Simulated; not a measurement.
# ErI3, r2SCAN: a self-consistent calculation at fixed positions

Program: an electronic-structure code (development build), plane waves with its own PAW datasets. The cell is a known structure type with other elements put in, at an estimated volume. It was generated, and needn't be a real material.

## Input

Lengths are in Å, energies in eV and positions fractional. Keys for the starting density, mixing and convergence are left out.

```yaml
crystal:
  lattice:
    - [5.198103, 0.0, 0.0]
    - [0.0, 5.198103, 0.0]
    - [0.0, 0.0, 5.198103]
  atoms:
    - { symbol: Er, position: [0.0, 0.0, 0.0] }
    - { symbol: I, position: [0.0, 0.5, 0.5] }
    - { symbol: I, position: [0.5, 0.0, 0.5] }
    - { symbol: I, position: [0.5, 0.5, 0.0] }
kpoints:
  mp_grid: { grid: [4, 4, 4], shift: [0.5, 0.5, 0.5] }
magnetization:
  spin_polarized: false
scf:
  occupations: { method: fermi_dirac }
  lower_state_search: "off"
hamiltonian:
  pseudopotentials: { kind: paw }
  xc: r2scan
basis:
  ecutwfc: 500
```

## Result

- Free energy: -34683.9170 eV per cell, -8670.9792 eV per atom (its zero depends on the PAW datasets)
- Energy extrapolated to zero smearing: -34683.6652 eV per cell
- Valence electrons: 73
- k-points at the start of the run: 4
- Spin: not polarised

Electrons near each atom are the smooth valence density's integral over a sphere (radii in Å: Er 1.40, I 1.40). The spheres may overlap, only waves up to 11 Å⁻¹ are summed, and the values aren't ionic charges.

| Atom | Electrons |
|---|---|
| Er 1 | 19.73 |
| I 2 | 15.10 |
| I 3 | 15.10 |
| I 4 | 15.10 |

Long-wave Fourier components of the smooth valence density, as its integral over the cell times exp(-iG·r), in electrons:

| h k l | d, Å | Re | Im |
|---|---|---|---|
| 0 0 1 | 5.198 | 4.27 | 0.00 |
| 0 1 0 | 5.198 | 4.27 | 0.00 |
| 1 0 0 | 5.198 | 4.27 | 0.00 |
| 0 1 1 | 3.676 | 4.36 | 0.00 |
| 0 1 -1 | 3.676 | 4.36 | 0.00 |
| 1 0 1 | 3.676 | 4.36 | 0.00 |
| 1 0 -1 | 3.676 | 4.36 | 0.00 |
| 1 1 0 | 3.676 | 4.36 | 0.00 |
| 1 -1 0 | 3.676 | 4.36 | 0.00 |
| 1 1 1 | 3.001 | 44.9 | 0.00 |
| 1 1 -1 | 3.001 | 44.9 | 0.00 |
| 1 -1 1 | 3.001 | 44.9 | 0.00 |
| 1 -1 -1 | 3.001 | 44.9 | 0.00 |
| 0 0 2 | 2.599 | 39.7 | 0.00 |

A later search on this cell and these settings reached a state 11 meV per atom lower, so the state above isn't the ground state.
